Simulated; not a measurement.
# Cl6Ru2, PBE: a self-consistent calculation at fixed positions

Program: an electronic-structure code (development build), plane waves with its own PAW datasets. The cell is strained, with displaced atoms. It was generated, and needn't be a real material.

## Input

Lengths are in Å, energies in eV and positions fractional. Keys for the starting density, mixing and convergence are left out.

```yaml
crystal:
  lattice:
    - [6.118195, 0.212299, -0.142974]
    - [-2.87524, 5.117371, 0.105867]
    - [-0.131956, 0.03664, 5.729557]
  atoms:
    - { symbol: Cl, position: [0.309204, 0.998273, 0.241245] }
    - { symbol: Cl, position: [0.293203, 0.33058, 0.761604] }
    - { symbol: Cl, position: [0.022572, 0.302699, 0.249928] }
    - { symbol: Cl, position: [0.713245, 0.995529, 0.747598] }
    - { symbol: Cl, position: [0.684002, 0.688563, 0.23479] }
    - { symbol: Cl, position: [0.001044, 0.735056, 0.759767] }
    - { symbol: Ru, position: [0.002466, 0.95547, 0.016633] }
    - { symbol: Ru, position: [0.992942, 0.966739, 0.465369] }
kpoints:
  mp_grid: { grid: [4, 4, 3], shift: [0.5, 0.0, 0.0] }
magnetization:
  spin_polarized: false
scf:
  occupations: { method: fermi_dirac }
  lower_state_search: "off"
hamiltonian:
  pseudopotentials: { kind: paw }
  xc: pbe
basis:
  ecutwfc: 420
```

## Result

- Free energy: -18235.8792 eV per cell, -2279.4849 eV per atom (its zero depends on the PAW datasets)
- Energy extrapolated to zero smearing: -18235.7663 eV per cell
- Valence electrons: 74
- k-points at the start of the run: 24
- Spin: not polarised

Electrons near each atom are the smooth valence density's integral over a sphere (radii in Å: Cl 1.28, Ru 1.40). The spheres may overlap, only waves up to 11 Å⁻¹ are summed, and the values aren't ionic charges.

| Atom | Electrons |
|---|---|
| Cl 1 | 6.43 |
| Cl 2 | 6.14 |
| Cl 3 | 6.33 |
| Cl 4 | 6.23 |
| Cl 5 | 6.35 |
| Cl 6 | 6.78 |
| Ru 7 | 15.91 |
| Ru 8 | 15.58 |

Long-wave Fourier components of the smooth valence density, as the integral over the cell of the density times exp(-iG·r), in electrons:

| h k l | d, Å | Re | Im |
|---|---|---|---|
| 0 0 1 | 5.724 | 1.80 | -4.31 |
| 1 0 0 | 5.436 | 30.8 | -0.51 |
| 0 1 0 | 5.214 | 29.5 | 7.05 |
| 1 -1 0 | 5.112 | 31.5 | -4.26 |
| 1 0 -1 | 4.010 | 0.85 | 1.65 |
| 1 -1 -1 | 3.905 | 1.95 | 0.54 |
| 0 1 1 | 3.885 | 0.01 | -1.86 |
| 1 0 1 | 3.877 | -0.48 | -3.45 |
| 0 1 -1 | 3.825 | -0.31 | 4.26 |
| 1 -1 1 | 3.727 | -0.88 | -4.41 |
| 1 1 0 | 3.116 | 9.90 | 5.57 |
| 2 -1 0 | 3.051 | 10.9 | -3.52 |
| 1 -2 0 | 2.933 | 5.13 | -9.98 |
| 0 0 2 | 2.862 | -2.10 | 1.79 |

This state isn't known to be the ground state.
